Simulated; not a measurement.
# Yb2Zn4, PBE: a self-consistent calculation at fixed positions

Program: an electronic-structure code (development build), plane waves with its own PAW datasets. The cell is strained, with displaced atoms. It was generated, and needn't be a real material.

## Input

Lengths are in Å, energies in eV and positions fractional. Keys for the starting density, mixing and convergence are left out.

```yaml
crystal:
  lattice:
    - [-2.44228, 3.71039, 3.828605]
    - [4.679936, -0.029616, -0.094967]
    - [2.394841, 3.685961, -3.833624]
  atoms:
    - { symbol: Yb, position: [0.785457, 0.548812, 0.725141] }
    - { symbol: Yb, position: [0.210233, 0.492089, 0.319142] }
    - { symbol: Zn, position: [0.179263, 0.175682, 0.87412] }
    - { symbol: Zn, position: [0.626099, 0.227817, 0.259072] }
    - { symbol: Zn, position: [0.780405, 0.84458, 0.083103] }
    - { symbol: Zn, position: [0.420703, 0.860379, 0.714919] }
kpoints:
  mp_grid: { grid: [4, 5, 4], shift: [0.0, 0.5, 0.5] }
magnetization:
  spin_polarized: false
scf:
  occupations: { method: fermi_dirac }
  lower_state_search: "off"
hamiltonian:
  pseudopotentials: { kind: paw }
  xc: pbe
basis:
  ecutwfc: 420
```

## Result

- Free energy: -40867.7935 eV per cell, -6811.2989 eV per atom (its zero depends on the PAW datasets)
- Energy extrapolated to zero smearing: -40867.6690 eV per cell
- Valence electrons: 96
- k-points at the start of the run: 40
- Spin: not polarised

Electrons near each atom are the smooth valence density's integral over a sphere (radii in Å: Yb 1.40, Zn 1.40). The spheres may overlap, only waves up to 11 Å⁻¹ are summed, and the values aren't ionic charges.

| Atom | Electrons |
|---|---|
| Yb 1 | 21.98 |
| Yb 2 | 21.96 |
| Zn 3 | 11.24 |
| Zn 4 | 11.23 |
| Zn 5 | 11.34 |
| Zn 6 | 11.20 |

Long-wave Fourier components of the smooth valence density, as its integral over the cell times exp(-iG·r), in electrons:

| h k l | d, Å | Re | Im |
|---|---|---|---|
| 0 0 1 | 5.292 | 1.74 | 3.70 |
| 1 0 0 | 5.283 | -0.46 | 3.46 |
| 1 -1 -1 | 4.053 | -9.98 | -8.66 |
| 1 -1 0 | 3.976 | -0.37 | 1.08 |
| 0 1 1 | 3.930 | 3.90 | 3.70 |
| 0 1 0 | 3.906 | -19.4 | 1.98 |
| 1 0 -1 | 3.781 | 16.3 | 7.03 |
| 1 0 1 | 3.698 | -7.96 | 7.75 |
| 2 -1 -1 | 2.788 | -25.0 | -6.59 |
| 1 -1 -2 | 2.774 | 29.3 | 7.25 |
| 2 -1 0 | 2.746 | 46.8 | 4.84 |
| 0 1 2 | 2.718 | 38.7 | -7.79 |
| 1 -1 1 | 2.701 | 37.8 | 3.43 |
| 0 1 -1 | 2.695 | 24.6 | -4.19 |

This state isn't known to be the ground state.
